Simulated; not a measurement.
# Fe2O4Ag2, PBE: a self-consistent calculation at fixed positions

Program: an electronic-structure code (development build), plane waves with its own PAW datasets. The cell matches entry 2105341 of the Crystallography Open Database, at 0.980 times its volume per atom.

## Input

Lengths are in Å, energies in eV and positions fractional. Keys for the starting density, mixing and convergence are left out.

```yaml
crystal:
  lattice:
    - [3.0184638, 0.0, 0.0]
    - [-1.5092319, 2.61406514, 0.0]
    - [0.0, 0.0, 12.31124015]
  atoms:
    - { symbol: Fe, position: [0.0, 0.0, 0.0], spin: 4.0 }
    - { symbol: Fe, position: [0.0, 0.0, 0.5], spin: -4.0 }
    - { symbol: O, position: [0.3333, 0.6667, 0.0833], spin: 0.0 }
    - { symbol: O, position: [0.6666, 0.3333, 0.5833], spin: 0.0 }
    - { symbol: O, position: [0.3333, 0.6667, 0.4167], spin: 0.0 }
    - { symbol: O, position: [0.6667, 0.3334, 0.9167], spin: 0.0 }
    - { symbol: Ag, position: [0.3333, 0.6667, 0.25], spin: 0.0 }
    - { symbol: Ag, position: [0.6666, 0.3333, 0.75], spin: 0.0 }
kpoints:
  mp_grid: { grid: [7, 7, 2], shift: [0.0, 0.0, 0.0] }
magnetization:
  spin_polarized: true
scf:
  occupations: { method: fermi_dirac }
hamiltonian:
  pseudopotentials: { kind: paw }
  xc: pbe
basis:
  ecutwfc: 420
```

## Result

- Free energy: -26408.1010 eV per cell, -3301.0126 eV per atom (its zero depends on the PAW datasets)
- Energy extrapolated to zero smearing: -26407.9959 eV per cell
- Valence electrons: 94
- k-points at the start of the run: 50
- Spin: collinear
- Total spin moment of the cell: about 0.0 μB

Electrons near each atom are the smooth valence density's integral over a sphere (radii in Å: Fe 1.40, O 0.95, Ag 1.40). The spheres may overlap, only waves up to 11 Å⁻¹ are summed, and the values aren't ionic charges. The spin moments are the program's own, from other spheres that don't overlap.

| Atom | Electrons | Spin moment, μB |
|---|---|---|
| Fe 1 | 15.90 | 3.43 |
| Fe 2 | 15.90 | -3.43 |
| O 3 | 5.69 | 0.21 |
| O 4 | 5.69 | -0.21 |
| O 5 | 5.69 | -0.21 |
| O 6 | 5.69 | 0.21 |
| Ag 7 | 18.17 | 0.00 |
| Ag 8 | 18.17 | 0.00 |

Long-wave Fourier components of the smooth valence density, as its integral over the cell times exp(-iG·r), in electrons:

| h k l | d, Å | Re | Im |
|---|---|---|---|
| 0 0 2 | 6.156 | 6.06 | 0.00 |
| 0 0 4 | 3.078 | 39.5 | 0.00 |
| 1 0 0 | 2.614 | 1.38 | 0.00 |
| 1 -1 0 | 2.614 | 1.38 | -0.01 |
| 0 1 0 | 2.614 | 1.39 | 0.00 |
| 1 0 1 | 2.557 | -25.9 | -0.01 |
| 1 0 -1 | 2.557 | 25.9 | 0.01 |
| 1 -1 1 | 2.557 | 25.9 | 0.01 |
| 1 -1 -1 | 2.557 | -25.9 | -0.01 |
| 0 1 1 | 2.557 | 25.9 | 0.00 |
| 0 1 -1 | 2.557 | -25.9 | 0.00 |
| 1 0 2 | 2.406 | 26.2 | 0.00 |
| 1 0 -2 | 2.406 | 26.2 | 0.00 |
| 1 -1 2 | 2.406 | 26.2 | 0.00 |

This state isn't known to be the ground state.
